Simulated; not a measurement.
# PLiS4Zn, r2SCAN: a self-consistent calculation at fixed positions

Program: an electronic-structure code (development build), plane waves with its own PAW datasets. The cell is strained, with displaced atoms. It was generated, and needn't be a real material.

## Input

Lengths are in Å, energies in eV and positions fractional. Keys for the starting density, mixing and convergence are left out.

```yaml
crystal:
  lattice:
    - [0.094101, 5.688327, 0.199193]
    - [5.751805, 0.094101, 0.062792]
    - [2.874179, 2.736491, -4.303379]
  atoms:
    - { symbol: P, position: [0.766691, 0.266921, 0.50906] }
    - { symbol: Li, position: [0.465818, 0.470851, 0.095092] }
    - { symbol: S, position: [0.426186, 0.886743, 0.708105] }
    - { symbol: S, position: [0.053978, 0.111913, 0.316249] }
    - { symbol: S, position: [0.873162, 0.327113, 0.696962] }
    - { symbol: S, position: [0.659007, 0.621422, 0.231298] }
    - { symbol: Zn, position: [0.011439, 0.030151, 0.009739] }
kpoints:
  mp_grid: { grid: [4, 4, 4], shift: [0.0, 0.5, 0.5] }
magnetization:
  spin_polarized: false
scf:
  occupations: { method: fermi_dirac }
  lower_state_search: "off"
hamiltonian:
  pseudopotentials: { kind: paw }
  xc: r2scan
basis:
  ecutwfc: 500
```

## Result

- Free energy: -7914.3197 eV per cell, -1130.6171 eV per atom (its zero depends on the PAW datasets)
- Energy extrapolated to zero smearing: -7914.3197 eV per cell
- Valence electrons: 44
- k-points at the start of the run: 32
- Spin: not polarised

Electrons near each atom are the smooth valence density's integral over a sphere (radii in Å: P 1.39, Li 1.40, S 1.32, Zn 1.40). The spheres may overlap, only waves up to 11 Å⁻¹ are summed, and the values aren't ionic charges.

| Atom | Electrons |
|---|---|
| P 1 | 6.08 |
| Li 2 | 3.09 |
| S 3 | 5.21 |
| S 4 | 5.65 |
| S 5 | 6.10 |
| S 6 | 5.43 |
| Zn 7 | 11.40 |

Long-wave Fourier components of the smooth valence density, as the integral over the cell of the density times exp(-iG·r), in electrons:

| h k l | d, Å | Re | Im |
|---|---|---|---|
| 1 0 0 | 4.936 | 9.08 | 5.42 |
| 0 1 0 | 4.866 | 8.84 | -6.20 |
| 0 1 1 | 4.777 | 7.47 | 5.00 |
| 1 0 1 | 4.634 | 6.72 | -5.31 |
| 0 0 1 | 4.426 | 5.08 | -1.68 |
| 1 1 1 | 4.105 | 7.81 | -1.08 |
| 1 -1 0 | 3.976 | 8.96 | 3.62 |
| 1 1 0 | 3.111 | 12.4 | -12.4 |
| 1 -1 -1 | 3.010 | 13.3 | 11.5 |
| 1 1 2 | 2.917 | 8.56 | 3.69 |
| 1 -1 1 | 2.908 | 11.2 | -10.6 |
| 0 2 1 | 2.874 | 2.01 | -6.42 |
| 2 0 1 | 2.838 | 2.33 | -2.84 |
| 1 0 -1 | 2.695 | 5.20 | -1.33 |

This state isn't known to be the ground state.
